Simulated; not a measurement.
# Pt6Eu2P2, r2SCAN: a self-consistent calculation at fixed positions

Program: an electronic-structure code (development build), plane waves with its own PAW datasets. The cell is strained, with displaced atoms. It was generated, and needn't be a real material.

## Input

Lengths are in Å, energies in eV and positions fractional. Keys for the starting density, mixing and convergence are left out.

```yaml
crystal:
  lattice:
    - [5.562661, -0.026331, -0.016699]
    - [-0.026331, 5.632405, 0.001934]
    - [-0.015758, 0.001825, 5.60146]
  atoms:
    - { symbol: Pt, position: [0.971151, 0.499987, 0.178633] }
    - { symbol: Pt, position: [0.505917, 0.026157, 0.875537] }
    - { symbol: Pt, position: [0.246023, 0.242873, 0.497794] }
    - { symbol: Pt, position: [0.245706, 0.743217, 0.50504] }
    - { symbol: Pt, position: [0.734448, 0.775534, 0.509676] }
    - { symbol: Pt, position: [0.758248, 0.236347, 0.476829] }
    - { symbol: Eu, position: [0.00771, 0.0035, 0.96947] }
    - { symbol: Eu, position: [0.502137, 0.511945, 0.030311] }
    - { symbol: P, position: [0.986585, 0.452221, 0.700168] }
    - { symbol: P, position: [0.515359, 0.991654, 0.317302] }
kpoints:
  mp_grid: { grid: [3, 3, 3], shift: [0.5, 0.5, 0.0] }
magnetization:
  spin_polarized: false
scf:
  occupations: { method: methfessel_paxton, width: 0.0928 }
hamiltonian:
  pseudopotentials: { kind: paw }
  xc: r2scan
basis:
  ecutwfc: 500
```

## Result

- Free energy: -94291.9395 eV per cell, -9429.1939 eV per atom (its zero depends on the PAW datasets)
- Energy extrapolated to zero smearing: -94291.9392 eV per cell
- Valence electrons: 152
- k-points at the start of the run: 14
- Spin: not polarised

Electrons near each atom are the smooth valence density's integral over a sphere (radii in Å: Pt 1.40, Eu 1.40, P 1.39). The spheres may overlap, only waves up to 11 Å⁻¹ are summed, and the values aren't ionic charges.

| Atom | Electrons |
|---|---|
| Pt 1 | 17.25 |
| Pt 2 | 17.19 |
| Pt 3 | 17.38 |
| Pt 4 | 17.22 |
| Pt 5 | 17.48 |
| Pt 6 | 17.69 |
| Eu 7 | 14.75 |
| Eu 8 | 14.75 |
| P 9 | 5.49 |
| P 10 | 6.29 |

Long-wave Fourier components of the smooth valence density, as its integral over the cell times exp(-iG·r), in electrons:

| h k l | d, Å | Re | Im |
|---|---|---|---|
| 0 1 0 | 5.632 | 3.82 | -2.84 |
| 0 0 1 | 5.601 | -19.1 | -3.92 |
| 1 0 0 | 5.562 | -0.14 | 3.45 |
| 1 -1 0 | 3.976 | -8.58 | 2.51 |
| 0 1 1 | 3.973 | -0.69 | 20.0 |
| 0 1 -1 | 3.970 | 0.61 | -21.6 |
| 1 0 -1 | 3.958 | -6.94 | 12.9 |
| 1 1 0 | 3.939 | -7.94 | -1.25 |
| 1 0 1 | 3.936 | -0.16 | -10.7 |
| 1 -1 -1 | 3.249 | 9.09 | -10.4 |
| 1 -1 1 | 3.235 | 7.45 | -2.45 |
| 1 1 -1 | 3.228 | 10.9 | -2.30 |
| 1 1 1 | 3.217 | 5.38 | -1.26 |
| 0 2 0 | 2.816 | 0.37 | -4.28 |

This state isn't known to be the ground state.
